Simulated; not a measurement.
# Co2Sb2S2, a composed functional +U: a self-consistent calculation at fixed positions

Program: an electronic-structure code (development build), plane waves with its own PAW datasets. The cell matches entry 9004093 of the Crystallography Open Database, at 1.044 times its volume per atom.

## Input

Lengths are in Å, energies in eV and positions fractional. Keys for the starting density, mixing and convergence are left out.

```yaml
crystal:
  lattice:
    - [4.943299, 0.0, 0.0]
    - [0.0, 5.936423, 0.0]
    - [0.0, 0.0, 3.66005]
  atoms:
    - { symbol: Co, position: [0.2806, 0.0, 0.0] }
    - { symbol: Co, position: [0.7194, 0.5, 0.5] }
    - { symbol: Sb, position: [0.0412, 0.374, 0.0] }
    - { symbol: Sb, position: [0.9588, 0.874, 0.5] }
    - { symbol: S, position: [0.454, 0.6337, 0.0] }
    - { symbol: S, position: [0.546, 0.1337, 0.5] }
kpoints:
  mp_grid: { grid: [4, 3, 5], shift: [0.0, 0.5, 0.5] }
magnetization:
  spin_polarized: false
scf:
  occupations: { method: methfessel_paxton, width: 0.2185 }
  lower_state_search: "off"
hamiltonian:
  pseudopotentials: { kind: paw }
  xc: { exchange: r2scan, correlation: pbesol }
  hubbard:
    projectors: all-electron-ortho-atomic
    sites: [{ species: Co, l: d, u_eff: 1.82 }]
basis:
  ecutwfc: 500
```

## Result

- Free energy: -25105.5358 eV per cell, -4184.2560 eV per atom (its zero depends on the PAW datasets)
- Energy extrapolated to zero smearing: -25105.5368 eV per cell
- Valence electrons: 76
- k-points at the start of the run: 18
- Spin: not polarised

Electrons near each atom are the smooth valence density's integral over a sphere (radii in Å: Co 1.39, Sb 1.40, S 1.32). The spheres may overlap, only waves up to 11 Å⁻¹ are summed, and the values aren't ionic charges.

| Atom | Electrons |
|---|---|
| Co 1 | 16.96 |
| Co 2 | 16.96 |
| Sb 3 | 13.18 |
| Sb 4 | 13.18 |
| S 5 | 5.45 |
| S 6 | 5.45 |

Eigenvalues of the Hubbard occupation matrices (for one spin):

- Co 1 3d: 0.54 0.55 0.94 0.95 0.97
- Co 2 3d: 0.54 0.55 0.94 0.95 0.97

Long-wave Fourier components of the smooth valence density, as its integral over the cell times exp(-iG·r), in electrons:

| h k l | d, Å | Re | Im |
|---|---|---|---|
| 1 0 0 | 4.943 | 8.91 | 0.00 |
| 1 1 0 | 3.799 | -2.31 | -22.5 |
| 1 -1 0 | 3.799 | 2.31 | -22.5 |
| 0 1 1 | 3.115 | 9.30 | -8.89 |
| 0 1 -1 | 3.115 | 9.30 | -8.89 |
| 0 2 0 | 2.968 | 24.4 | 12.4 |
| 1 0 1 | 2.942 | 0.00 | -30.5 |
| 1 0 -1 | 2.942 | 0.00 | -30.5 |
| 1 1 1 | 2.636 | -12.5 | -13.7 |
| 1 1 -1 | 2.636 | -12.5 | -13.7 |
| 1 -1 1 | 2.636 | -12.5 | 13.7 |
| 1 -1 -1 | 2.636 | -12.5 | 13.7 |
| 1 2 0 | 2.545 | -4.07 | 18.4 |
| 1 -2 0 | 2.545 | -4.07 | -18.4 |

This state isn't known to be the ground state.
